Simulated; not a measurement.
# Bi4O4I4, PBE: a self-consistent calculation at fixed positions

Program: an electronic-structure code (development build), plane waves with its own PAW datasets. The cell is strained, with displaced atoms. It was generated, and needn't be a real material.

## Input

Lengths are in Å, energies in eV and positions fractional. Keys for the starting density, mixing and convergence are left out.

```yaml
crystal:
  lattice:
    - [8.249724, -0.061283, 0.051333]
    - [-0.030642, 4.032701, -0.084576]
    - [0.058831, -0.193861, 9.451163]
  atoms:
    - { symbol: Bi, position: [0.129656, 0.234435, 0.125269] }
    - { symbol: Bi, position: [0.660489, 0.167189, 0.121369] }
    - { symbol: Bi, position: [0.391016, 0.6988, 0.849759] }
    - { symbol: Bi, position: [0.868118, 0.72105, 0.877554] }
    - { symbol: O, position: [0.141955, 0.735359, 0.961731] }
    - { symbol: O, position: [0.609094, 0.760092, 0.019877] }
    - { symbol: O, position: [0.359499, 0.255425, 0.013969] }
    - { symbol: O, position: [0.874972, 0.255881, 0.994539] }
    - { symbol: I, position: [0.108739, 0.242075, 0.657711] }
    - { symbol: I, position: [0.611881, 0.289578, 0.674054] }
    - { symbol: I, position: [0.372256, 0.744769, 0.30746] }
    - { symbol: I, position: [0.884305, 0.695844, 0.338669] }
kpoints:
  mp_grid: { grid: [3, 5, 2], shift: [0.0, 0.5, 0.0] }
magnetization:
  spin_polarized: false
scf:
  occupations: { method: fermi_dirac }
  lower_state_search: "off"
hamiltonian:
  pseudopotentials: { kind: paw }
  xc: pbe
basis:
  ecutwfc: 420
```

## Result

- Free energy: -81906.6123 eV per cell, -6825.5510 eV per atom (its zero depends on the PAW datasets)
- Energy extrapolated to zero smearing: -81906.6121 eV per cell
- Valence electrons: 152
- k-points at the start of the run: 16
- Spin: not polarised

Electrons near each atom are the smooth valence density's integral over a sphere (radii in Å: Bi 1.40, O 0.95, I 1.40). The spheres may overlap, only waves up to 11 Å⁻¹ are summed, and the values aren't ionic charges.

| Atom | Electrons |
|---|---|
| Bi 1 | 12.58 |
| Bi 2 | 12.95 |
| Bi 3 | 12.55 |
| Bi 4 | 12.60 |
| O 5 | 5.56 |
| O 6 | 5.73 |
| O 7 | 5.57 |
| O 8 | 5.69 |
| I 9 | 15.06 |
| I 10 | 15.12 |
| I 11 | 15.09 |
| I 12 | 15.08 |

Long-wave Fourier components of the smooth valence density, as its integral over the cell times exp(-iG·r), in electrons:

| h k l | d, Å | Re | Im |
|---|---|---|---|
| 0 0 1 | 9.444 | 30.5 | 0.78 |
| 1 0 0 | 8.249 | 1.32 | 1.00 |
| 1 0 1 | 6.250 | -2.69 | -0.33 |
| 1 0 -1 | 6.176 | -1.82 | 2.99 |
| 0 0 2 | 4.722 | -11.3 | -2.25 |
| 2 0 0 | 4.124 | 0.79 | 1.21 |
| 1 0 2 | 4.120 | 5.22 | 6.15 |
| 1 0 -2 | 4.077 | 6.43 | 0.68 |
| 0 1 0 | 4.030 | -6.61 | 0.34 |
| 2 0 1 | 3.796 | 9.01 | 7.88 |
| 2 0 -1 | 3.763 | -22.3 | -5.97 |
| 0 1 -1 | 3.763 | -10.1 | 6.83 |
| 0 1 1 | 3.652 | 17.6 | -5.08 |
| 1 -1 0 | 3.642 | -1.59 | 3.89 |

This state isn't known to be the ground state.
